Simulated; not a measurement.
# BaV2O6, r2SCAN: a self-consistent calculation at fixed positions

Program: an electronic-structure code (development build), plane waves with its own PAW datasets. The cell is a known structure type with other elements put in, at an estimated volume. It was generated, and needn't be a real material.

## Input

Lengths are in Å, energies in eV and positions fractional. Keys for the starting density, mixing and convergence are left out.

```yaml
crystal:
  lattice:
    - [0.0, 3.900293, 0.0]
    - [5.145541, -1.950147, 0.0]
    - [2.70599, 0.0, -6.852008]
  atoms:
    - { symbol: Ba, position: [0.0, 0.0, 0.0] }
    - { symbol: V, position: [0.8148, 0.6126, 0.6554] }
    - { symbol: V, position: [0.2022, 0.3874, 0.3446] }
    - { symbol: O, position: [0.673, 0.308, 0.89] }
    - { symbol: O, position: [0.365, 0.692, 0.11] }
    - { symbol: O, position: [0.978, 0.93, 0.723] }
    - { symbol: O, position: [0.048, 0.07, 0.277] }
    - { symbol: O, position: [0.708, 0.384, 0.436] }
    - { symbol: O, position: [0.324, 0.616, 0.564] }
kpoints:
  mp_grid: { grid: [5, 4, 3], shift: [0.5, 0.0, 0.0] }
magnetization:
  spin_polarized: false
scf:
  occupations: { method: fermi_dirac }
  lower_state_search: "off"
hamiltonian:
  pseudopotentials: { kind: paw }
  xc: r2scan
basis:
  ecutwfc: 500
```

## Result

- Free energy: -15213.2336 eV per cell, -1690.3593 eV per atom (its zero depends on the PAW datasets)
- Energy extrapolated to zero smearing: -15213.2323 eV per cell
- Valence electrons: 72
- k-points at the start of the run: 31
- Spin: not polarised

Electrons near each atom are the smooth valence density's integral over a sphere (radii in Å: Ba 1.40, V 1.40, O 0.95). The spheres may overlap, only waves up to 11 Å⁻¹ are summed, and the values aren't ionic charges.

| Atom | Electrons |
|---|---|
| Ba 1 | 7.69 |
| V 2 | 12.45 |
| V 3 | 12.45 |
| O 4 | 5.61 |
| O 5 | 5.61 |
| O 6 | 5.60 |
| O 7 | 5.60 |
| O 8 | 5.58 |
| O 9 | 5.58 |

Long-wave Fourier components of the smooth valence density, as its integral over the cell times exp(-iG·r), in electrons:

| h k l | d, Å | Re | Im |
|---|---|---|---|
| 0 0 1 | 6.852 | -8.62 | 0.00 |
| 0 1 1 | 4.848 | 5.82 | 0.00 |
| 0 1 0 | 4.786 | -11.5 | 0.00 |
| 1 0 0 | 3.612 | 11.4 | -0.10 |
| 1 -1 0 | 3.612 | 11.4 | -0.10 |
| 0 1 2 | 3.449 | 21.0 | 0.00 |
| 0 0 2 | 3.426 | -2.94 | 0.00 |
| 1 0 1 | 3.395 | -18.8 | 1.62 |
| 1 -1 -1 | 3.395 | -18.8 | 1.62 |
| 0 1 -1 | 3.383 | 24.2 | 0.00 |
| 1 0 -1 | 3.027 | 14.1 | -0.63 |
| 1 -1 1 | 3.027 | 14.1 | -0.63 |
| 1 0 2 | 2.678 | -8.29 | 1.66 |
| 1 -1 -2 | 2.678 | -8.29 | 1.66 |

This state isn't known to be the ground state.
